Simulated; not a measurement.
# ScCo2Si2, r2SCAN: a self-consistent calculation at fixed positions

Program: an electronic-structure code (development build), plane waves with its own PAW datasets. The cell is a known structure type with other elements put in, then strained and with its atoms displaced. It was generated, and needn't be a real material.

## Input

Lengths are in Å, energies in eV and positions fractional. Keys for the starting density, mixing and convergence are left out.

```yaml
crystal:
  lattice:
    - [0.042249, 3.766021, -0.015292]
    - [3.745628, 0.042249, 0.006652]
    - [1.885445, 1.923662, -4.781749]
  atoms:
    - { symbol: Sc, position: [0.993699, 0.978211, 0.976578] }
    - { symbol: Co, position: [0.732376, 0.233393, 0.504185] }
    - { symbol: Co, position: [0.286918, 0.784594, 0.464496] }
    - { symbol: Si, position: [0.402351, 0.371041, 0.245663] }
    - { symbol: Si, position: [0.632995, 0.653266, 0.761253] }
kpoints:
  mp_grid: { grid: [5, 5, 4], shift: [0.0, 0.0, 0.0] }
magnetization:
  spin_polarized: false
scf:
  occupations: { method: tetrahedron }
  lower_state_search: "off"
hamiltonian:
  pseudopotentials: { kind: paw }
  xc: r2scan
basis:
  ecutwfc: 500
```

## Result

- Free energy: -13684.6443 eV per cell, -2736.9289 eV per atom (its zero depends on the PAW datasets)
- Valence electrons: 53
- k-points at the start of the run: 51
- Spin: not polarised

Electrons near each atom are the smooth valence density's integral over a sphere (radii in Å: Sc 1.40, Co 1.39, Si 1.40). The spheres may overlap, only waves up to 11 Å⁻¹ are summed, and the values aren't ionic charges.

| Atom | Electrons |
|---|---|
| Sc 1 | 9.58 |
| Co 2 | 17.38 |
| Co 3 | 17.36 |
| Si 4 | 4.35 |
| Si 5 | 4.08 |

Long-wave Fourier components of the smooth valence density, as its integral over the cell times exp(-iG·r), in electrons:

| h k l | d, Å | Re | Im |
|---|---|---|---|
| 0 0 1 | 4.777 | -21.0 | -1.69 |
| 1 0 1 | 3.513 | 6.06 | 1.70 |
| 1 0 0 | 3.493 | 0.05 | 0.85 |
| 0 1 0 | 3.491 | 9.44 | 0.90 |
| 0 1 1 | 3.482 | 3.27 | 2.24 |
| 1 1 1 | 2.686 | -16.5 | 1.90 |
| 1 -1 0 | 2.626 | -16.6 | -0.50 |
| 1 0 2 | 2.442 | 7.28 | 1.83 |
| 0 1 -1 | 2.431 | -0.41 | 0.89 |
| 1 0 -1 | 2.422 | 12.1 | -1.64 |
| 0 1 2 | 2.422 | 3.17 | 1.79 |
| 0 0 2 | 2.389 | 24.7 | 5.69 |
| 1 1 2 | 2.344 | 26.0 | 3.92 |
| 1 1 0 | 2.338 | 25.1 | -1.51 |

This state isn't known to be the ground state.
